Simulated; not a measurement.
# Na3F3O3Mo, BLYP: a self-consistent calculation at fixed positions

Program: an electronic-structure code (development build), plane waves with its own PAW datasets. The cell matches entry 1532726 of the Crystallography Open Database, at 0.976 times its volume per atom.

## Input

Lengths are in Å, energies in eV and positions fractional. Keys for the starting density, mixing and convergence are left out.

```yaml
crystal:
  lattice:
    - [0.0, -3.187694, 4.585902]
    - [2.693482, -1.70486, -4.585902]
    - [5.790253, 0.0, 0.0]
  atoms:
    - { symbol: Na, position: [0.2275, 0.455, 0.3175] }
    - { symbol: F, position: [0.8246, 0.9566, 0.6908] }
    - { symbol: F, position: [0.3526, 0.1772, 0.6908] }
    - { symbol: F, position: [0.132, 0.4846, 0.6908] }
    - { symbol: O, position: [0.2542, 0.1548, 0.1533] }
    - { symbol: O, position: [0.6919, 0.9461, 0.1533] }
    - { symbol: O, position: [0.9006, 0.5925, 0.1533] }
    - { symbol: Mo, position: [0.0, 0.0, 0.0] }
    - { symbol: Na, position: [0.7349, 0.4698, 0.7953] }
    - { symbol: Na, position: [0.51, 0.02, 0.47] }
kpoints:
  mp_grid: { grid: [4, 5, 4], shift: [0.0, 0.5, 0.0] }
magnetization:
  spin_polarized: false
scf:
  occupations: { method: methfessel_paxton, width: 0.0471 }
  lower_state_search: "off"
hamiltonian:
  pseudopotentials: { kind: paw }
  xc: blyp
basis:
  ecutwfc: 420
```

## Result

- Free energy: -13587.4811 eV per cell, -1358.7481 eV per atom (its zero depends on the PAW datasets)
- Energy extrapolated to zero smearing: -13587.4811 eV per cell
- Valence electrons: 80
- k-points at the start of the run: 42
- Spin: not polarised

Electrons near each atom are the smooth valence density's integral over a sphere (radii in Å: Na 1.40, F 0.96, O 0.95, Mo 1.40). The spheres may overlap, only waves up to 11 Å⁻¹ are summed, and the values aren't ionic charges.

| Atom | Electrons |
|---|---|
| Na 1 | 8.43 |
| F 2 | 6.75 |
| F 3 | 6.75 |
| F 4 | 6.75 |
| O 5 | 5.76 |
| O 6 | 5.76 |
| O 7 | 5.76 |
| Mo 8 | 14.20 |
| Na 9 | 8.40 |
| Na 10 | 8.46 |

Long-wave Fourier components of the smooth valence density, as its integral over the cell times exp(-iG·r), in electrons:

| h k l | d, Å | Re | Im |
|---|---|---|---|
| 0 0 1 | 4.809 | 4.15 | 3.46 |
| 1 0 0 | 4.586 | 8.57 | -0.80 |
| 0 1 1 | 4.586 | 8.57 | 0.80 |
| 1 -1 0 | 4.586 | 8.57 | 0.80 |
| 1 0 1 | 4.017 | 8.44 | 8.57 |
| 1 -1 -1 | 4.017 | 8.44 | -8.57 |
| 0 1 0 | 4.017 | 8.44 | -8.57 |
| 0 1 2 | 2.892 | 20.1 | -5.92 |
| 1 0 -1 | 2.892 | 20.1 | 5.92 |
| 1 -1 1 | 2.892 | 20.1 | -5.92 |
| 1 1 1 | 2.792 | 14.7 | -1.92 |
| 1 -2 -1 | 2.792 | 14.7 | -1.92 |
| 2 -1 0 | 2.792 | 14.7 | 1.92 |
| 1 0 2 | 2.478 | -1.27 | -4.47 |

This state isn't known to be the ground state.
